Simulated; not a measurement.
# Ba2O6NaOs, PBE: a self-consistent calculation at fixed positions

Program: an electronic-structure code (development build), plane waves with its own PAW datasets. The cell matches entry 1535159 of the Crystallography Open Database, at 0.998 times its volume per atom.

## Input

Lengths are in Å, energies in eV and positions fractional. Keys for the starting density, mixing and convergence are left out.

```yaml
crystal:
  lattice:
    - [0.0, 4.140559, 4.140559]
    - [4.140559, 0.0, 4.140559]
    - [4.140559, 4.140559, 0.0]
  atoms:
    - { symbol: Ba, position: [0.25, 0.25, 0.25] }
    - { symbol: Ba, position: [0.75, 0.75, 0.75] }
    - { symbol: O, position: [0.7744, 0.2256, 0.2256] }
    - { symbol: O, position: [0.2256, 0.7744, 0.2256] }
    - { symbol: O, position: [0.2256, 0.7744, 0.7744] }
    - { symbol: O, position: [0.7744, 0.2256, 0.7744] }
    - { symbol: O, position: [0.2256, 0.2256, 0.7744] }
    - { symbol: O, position: [0.7744, 0.7744, 0.2256] }
    - { symbol: Na, position: [0.5, 0.5, 0.5] }
    - { symbol: Os, position: [0.0, 0.0, 0.0] }
kpoints:
  mp_grid: { grid: [4, 4, 4], shift: [0.0, 0.0, 0.0] }
magnetization:
  spin_polarized: false
scf:
  occupations: { method: fermi_dirac }
  lower_state_search: "off"
hamiltonian:
  pseudopotentials: { kind: paw }
  xc: pbe
basis:
  ecutwfc: 420
```

## Result

- Free energy: -28179.9150 eV per cell, -2817.9915 eV per atom (its zero depends on the PAW datasets)
- Energy extrapolated to zero smearing: -28179.8376 eV per cell
- Valence electrons: 81
- k-points at the start of the run: 8
- Spin: not polarised

Electrons near each atom are the smooth valence density's integral over a sphere (radii in Å: Ba 1.40, O 0.95, Na 1.40, Os 1.40). The spheres may overlap, only waves up to 11 Å⁻¹ are summed, and the values aren't ionic charges.

| Atom | Electrons |
|---|---|
| Ba 1 | 7.35 |
| Ba 2 | 7.35 |
| O 3 | 5.72 |
| O 4 | 5.72 |
| O 5 | 5.72 |
| O 6 | 5.72 |
| O 7 | 5.72 |
| O 8 | 5.72 |
| Na 9 | 8.65 |
| Os 10 | 16.37 |

Long-wave Fourier components of the smooth valence density, as its integral over the cell times exp(-iG·r), in electrons:

| h k l | d, Å | Re | Im |
|---|---|---|---|
| 0 0 1 | 4.781 | 9.37 | 0.00 |
| 0 1 0 | 4.781 | 9.37 | 0.00 |
| 1 0 0 | 4.781 | 9.37 | 0.00 |
| 1 1 1 | 4.781 | 9.37 | 0.00 |
| 0 1 1 | 4.141 | 18.9 | 0.00 |
| 1 0 1 | 4.141 | 18.9 | 0.00 |
| 1 1 0 | 4.141 | 18.9 | 0.00 |
| 0 1 -1 | 2.928 | 13.6 | 0.00 |
| 1 0 -1 | 2.928 | 13.6 | 0.00 |
| 1 1 2 | 2.928 | 13.6 | 0.00 |
| 1 2 1 | 2.928 | 13.6 | 0.00 |
| 1 -1 0 | 2.928 | 13.6 | 0.00 |
| 2 1 1 | 2.928 | 13.6 | 0.00 |
| 0 1 2 | 2.497 | -0.10 | 0.00 |

This state isn't known to be the ground state.
